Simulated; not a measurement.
# Os2Cl4, r2SCAN with spin-orbit coupling: a self-consistent calculation at fixed positions

Program: an electronic-structure code (development build), plane waves with its own PAW datasets. The cell is a known structure type with other elements put in, at an estimated volume. It was generated, and needn't be a real material.

## Input

Lengths are in Å, energies in eV and positions fractional. Keys for the starting density, mixing and convergence are left out.

```yaml
crystal:
  lattice:
    - [5.99353, 0.0, 0.0]
    - [0.0, 5.99353, 0.0]
    - [0.0, 0.0, 4.145128]
  atoms:
    - { symbol: Os, position: [0.0, 0.0, 0.0], spin: 2, spin_axis: [1.0, 0.0, 0.0] }
    - { symbol: Os, position: [0.5, 0.5, 0.5], spin: 2, spin_axis: [1.0, 0.0, 0.0] }
    - { symbol: Cl, position: [0.3058, 0.3058, 0.0] }
    - { symbol: Cl, position: [0.1942, 0.8058, 0.5] }
    - { symbol: Cl, position: [0.6942, 0.6942, 0.0] }
    - { symbol: Cl, position: [0.8058, 0.1942, 0.5] }
kpoints:
  mp_grid: { grid: [3, 3, 4], shift: [0.0, 0.0, 0.5] }
magnetization:
  noncollinear: true
  spin_orbit: true
scf:
  occupations: { method: fermi_dirac }
hamiltonian:
  pseudopotentials: { kind: paw_fr }
  xc: r2scan
basis:
  ecutwfc: 500
```

## Result

- Free energy: -27076.5386 eV per cell, -4512.7564 eV per atom (its zero depends on the PAW datasets)
- Energy extrapolated to zero smearing: -27076.5227 eV per cell
- Valence electrons: 60
- k-points at the start of the run: 8
- Spin: spinor wavefunctions
- Total spin moment of the cell: about (0.0, 0.0, 0.0) μB

Electrons near each atom are the smooth valence density's integral over a sphere (radii in Å: Os 1.40, Cl 1.28). The spheres may overlap, only waves up to 11 Å⁻¹ are summed, and the values aren't ionic charges. The spin moments are the program's own, under a smooth weight round each atom that overlaps its neighbours', so an atom can show some of a neighbour's spin and they needn't add up to the total.

| Atom | Electrons | Spin moment (x, y, z), μB |
|---|---|---|
| Os 1 | 14.29 | 0.00, 0.14, 0.00 |
| Os 2 | 14.29 | 0.00, -0.14, 0.00 |
| Cl 3 | 6.18 | 0.00, 0.00, 0.00 |
| Cl 4 | 6.18 | 0.00, 0.00, 0.00 |
| Cl 5 | 6.18 | 0.00, 0.00, 0.00 |
| Cl 6 | 6.18 | 0.00, 0.00, 0.00 |

Long-wave Fourier components of the smooth valence density, as its integral over the cell times exp(-iG·r), in electrons:

| h k l | d, Å | Re | Im |
|---|---|---|---|
| 1 1 0 | 4.238 | 25.6 | 0.00 |
| 1 -1 0 | 4.238 | 25.6 | 0.00 |
| 0 1 1 | 3.409 | 14.7 | 0.00 |
| 0 1 -1 | 3.409 | 14.7 | 0.00 |
| 1 0 1 | 3.409 | 14.7 | 0.00 |
| 1 0 -1 | 3.409 | 14.7 | 0.00 |
| 0 2 0 | 2.997 | 7.66 | 0.00 |
| 2 0 0 | 2.997 | 7.65 | 0.00 |
| 1 1 1 | 2.963 | -11.9 | 0.00 |
| 1 1 -1 | 2.963 | -11.9 | 0.00 |
| 1 -1 1 | 2.963 | 11.9 | 0.00 |
| 1 -1 -1 | 2.963 | 11.9 | 0.00 |
| 1 2 0 | 2.680 | 6.97 | 0.00 |
| 1 -2 0 | 2.680 | -6.97 | 0.00 |

A later search on this cell and these settings reached a lower state, so the state above isn't the ground state.
